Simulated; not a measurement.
# Os2N6B2, a composed functional: a self-consistent calculation at fixed positions

Program: an electronic-structure code (development build), plane waves with its own PAW datasets. The cell is a known structure type with other elements put in, at an estimated volume. It was generated, and needn't be a real material.

## Input

Lengths are in Å, energies in eV and positions fractional. Keys for the starting density, mixing and convergence are left out.

```yaml
crystal:
  lattice:
    - [2.354118, 4.077447, 0.0]
    - [-2.354118, 4.077447, 0.0]
    - [0.0, -2.718298, 4.883603]
  atoms:
    - { symbol: Os, position: [0.0, 0.0, 0.0] }
    - { symbol: Os, position: [0.5, 0.5, 0.5] }
    - { symbol: "N", position: [0.95, 0.25, 0.75] }
    - { symbol: "N", position: [0.55, 0.95, 0.75] }
    - { symbol: "N", position: [0.25, 0.55, 0.75] }
    - { symbol: "N", position: [0.05, 0.75, 0.25] }
    - { symbol: "N", position: [0.45, 0.05, 0.25] }
    - { symbol: "N", position: [0.75, 0.45, 0.25] }
    - { symbol: B, position: [0.25, 0.25, 0.75] }
    - { symbol: B, position: [0.75, 0.75, 0.25] }
kpoints:
  mp_grid: { grid: [3, 3, 2], shift: [0, 0, 0] }
magnetization:
  spin_polarized: false
scf:
  occupations: { method: fermi_dirac }
hamiltonian:
  pseudopotentials: { kind: paw }
  xc:
    exchange: hjs_pbesol
    correlation: pbesol
    exx: { coeff: 0.17, omega: 0.297 }
basis:
  ecutwfc: 420
```

## Result

The hybrid ran on the mesh above. Its free energy and density were then corrected to a 5×5×4 mesh, by adding the change that a PBEsol run showed between the two meshes.

- Free energy: -25131.8761 eV per cell, -2513.1876 eV per atom (its zero depends on the PAW datasets)
- Valence electrons: 68
- k-points at the start of the run: 8
- Spin: not polarised

Electrons near each atom are the smooth valence density's integral over a sphere (radii in Å: Os 1.40, N 1.02, B 1.15). The spheres may overlap, only waves up to 11 Å⁻¹ are summed, and the values aren't ionic charges.

| Atom | Electrons |
|---|---|
| Os 1 | 15.16 |
| Os 2 | 15.16 |
| N 3 | 5.10 |
| N 4 | 5.10 |
| N 5 | 5.10 |
| N 6 | 5.10 |
| N 7 | 5.10 |
| N 8 | 5.10 |
| B 9 | 4.78 |
| B 10 | 4.78 |

Long-wave Fourier components of the smooth valence density, as its integral over the cell times exp(-iG·r), in electrons:

| h k l | d, Å | Re | Im |
|---|---|---|---|
| 0 1 -1 | 3.563 | 14.7 | 0.00 |
| 1 0 -1 | 3.563 | 14.7 | 0.00 |
| 1 1 0 | 3.563 | 14.7 | 0.00 |
| 0 1 1 | 2.725 | 20.6 | 0.00 |
| 1 0 1 | 2.725 | 20.6 | 0.00 |
| 1 1 -2 | 2.725 | 20.6 | 0.00 |
| 0 0 2 | 2.442 | -4.55 | 0.00 |
| 1 2 -1 | 2.354 | 7.28 | 0.00 |
| 1 -1 0 | 2.354 | 7.28 | 0.00 |
| 2 1 -1 | 2.354 | 7.28 | 0.00 |
| 1 2 0 | 2.121 | -11.3 | 0.00 |
| 1 2 -2 | 2.121 | 11.3 | 0.00 |
| 2 1 0 | 2.121 | 11.3 | 0.00 |
| 2 1 -2 | 2.121 | -11.3 | 0.00 |

This state isn't known to be the ground state.
